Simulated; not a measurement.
# ClAg, r2SCAN: a self-consistent calculation at fixed positions

Program: an electronic-structure code (development build), plane waves with its own PAW datasets. The cell is a known structure type with other elements put in, then strained and with its atoms displaced. It was generated, and needn't be a real material.

## Input

Lengths are in Å, energies in eV and positions fractional. Keys for the starting density, mixing and convergence are left out.

```yaml
crystal:
  lattice:
    - [0.014669, 2.738721, 2.734043]
    - [2.775083, -0.010348, 2.75906]
    - [2.757492, 2.746149, 0.007242]
  atoms:
    - { symbol: Cl, position: [0.49626, 0.501099, 0.496927] }
    - { symbol: Ag, position: [0.012804, 0.991937, 0.98102] }
kpoints:
  mp_grid: { grid: [6, 6, 6], shift: [0.0, 0.0, 0.5] }
magnetization:
  spin_polarized: false
scf:
  occupations: { method: fermi_dirac }
  lower_state_search: "off"
hamiltonian:
  pseudopotentials: { kind: paw }
  xc: r2scan
basis:
  ecutwfc: 500
```

## Result

- Free energy: -8688.7387 eV per cell, -4344.3693 eV per atom (its zero depends on the PAW datasets)
- Energy extrapolated to zero smearing: -8688.7387 eV per cell
- Valence electrons: 26
- k-points at the start of the run: 108
- Spin: not polarised

Electrons near each atom are the smooth valence density's integral over a sphere (radii in Å: Cl 1.28, Ag 1.40). The spheres may overlap, only waves up to 11 Å⁻¹ are summed, and the values aren't ionic charges.

| Atom | Electrons |
|---|---|
| Cl 1 | 6.24 |
| Ag 2 | 17.88 |

Long-wave Fourier components of the smooth valence density, as its integral over the cell times exp(-iG·r), in electrons:

| h k l | d, Å | Re | Im |
|---|---|---|---|
| 0 1 0 | 3.196 | 9.40 | 0.70 |
| 1 1 1 | 3.179 | 9.35 | 1.04 |
| 0 0 1 | 3.168 | 9.30 | 1.50 |
| 1 0 0 | 3.157 | 9.34 | -1.15 |
| 0 1 1 | 2.759 | 14.8 | 2.06 |
| 1 0 1 | 2.748 | 14.9 | 0.59 |
| 1 1 0 | 2.743 | 14.9 | -0.30 |
| 1 2 1 | 1.957 | 9.42 | 1.19 |
| 1 -1 0 | 1.948 | 9.35 | -1.03 |
| 0 1 -1 | 1.947 | 9.40 | -0.59 |
| 1 1 2 | 1.946 | 9.23 | 1.76 |
| 2 1 1 | 1.935 | 9.31 | 0.14 |
| 1 0 -1 | 1.934 | 9.14 | -1.60 |
| 0 2 1 | 1.669 | 5.64 | 1.39 |

This state isn't known to be the ground state.
